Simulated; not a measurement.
# Fe2N2, PBE: a self-consistent calculation at fixed positions

Program: an electronic-structure code (development build), plane waves with its own PAW datasets. The cell is a known structure type with other elements put in, at an estimated volume. It was generated, and needn't be a real material.

## Input

Lengths are in Å, energies in eV and positions fractional. Keys for the starting density, mixing and convergence are left out.

```yaml
crystal:
  lattice:
    - [2.093671, 2.093671, 4.187342]
    - [-2.093671, 2.093671, 0.0]
    - [2.093671, 2.093671, 0.0]
  atoms:
    - { symbol: Fe, position: [0.0, 0.0, 0.0], spin: 4.0 }
    - { symbol: Fe, position: [0.5, 0.5, 0.0], spin: -4.0 }
    - { symbol: "N", position: [0.0, 0.5, 0.5] }
    - { symbol: "N", position: [0.5, 0.0, 0.5] }
kpoints:
  mp_grid: { grid: [4, 6, 7], shift: [0.5, 0.5, 0.5] }
magnetization:
  spin_polarized: true
scf:
  occupations: { method: cold, width: 0.2114 }
hamiltonian:
  pseudopotentials: { kind: paw }
  xc: pbe
basis:
  ecutwfc: 420
```

## Result

- Free energy: -9727.7858 eV per cell, -2431.9465 eV per atom (its zero depends on the PAW datasets)
- Energy extrapolated to zero smearing: -9727.7890 eV per cell
- Valence electrons: 42
- k-points at the start of the run: 42
- Spin: collinear
- Total spin moment of the cell: about 0.0 μB

Electrons near each atom are the smooth valence density's integral over a sphere (radii in Å: Fe 1.40, N 1.02). The spheres may overlap, only waves up to 11 Å⁻¹ are summed, and the values aren't ionic charges. The spin moments are the program's own, from other spheres that don't overlap.

| Atom | Electrons | Spin moment, μB |
|---|---|---|
| Fe 1 | 16.01 | 2.49 |
| Fe 2 | 16.00 | -2.49 |
| N 3 | 4.87 | 0.03 |
| N 4 | 4.87 | -0.03 |

Long-wave Fourier components of the smooth valence density, as its integral over the cell times exp(-iG·r), in electrons:

| h k l | d, Å | Re | Im |
|---|---|---|---|
| 0 0 1 | 2.418 | 14.3 | 0.00 |
| 1 1 0 | 2.418 | 14.3 | 0.00 |
| 1 -1 0 | 2.418 | 14.3 | 0.00 |
| 2 0 1 | 2.418 | 14.3 | 0.00 |
| 1 1 1 | 2.094 | 21.9 | 0.00 |
| 1 -1 1 | 2.094 | 21.9 | 0.00 |
| 2 0 0 | 2.094 | 21.9 | 0.00 |
| 0 2 0 | 1.480 | 13.6 | 0.00 |
| 1 1 -1 | 1.480 | 13.6 | 0.00 |
| 1 -1 -1 | 1.480 | 13.6 | 0.00 |
| 2 0 2 | 1.480 | 13.6 | 0.00 |
| 3 1 1 | 1.480 | 13.6 | 0.00 |
| 3 -1 1 | 1.480 | 13.6 | 0.00 |
| 2 0 -1 | 1.262 | 7.72 | 0.00 |

This state isn't known to be the ground state.
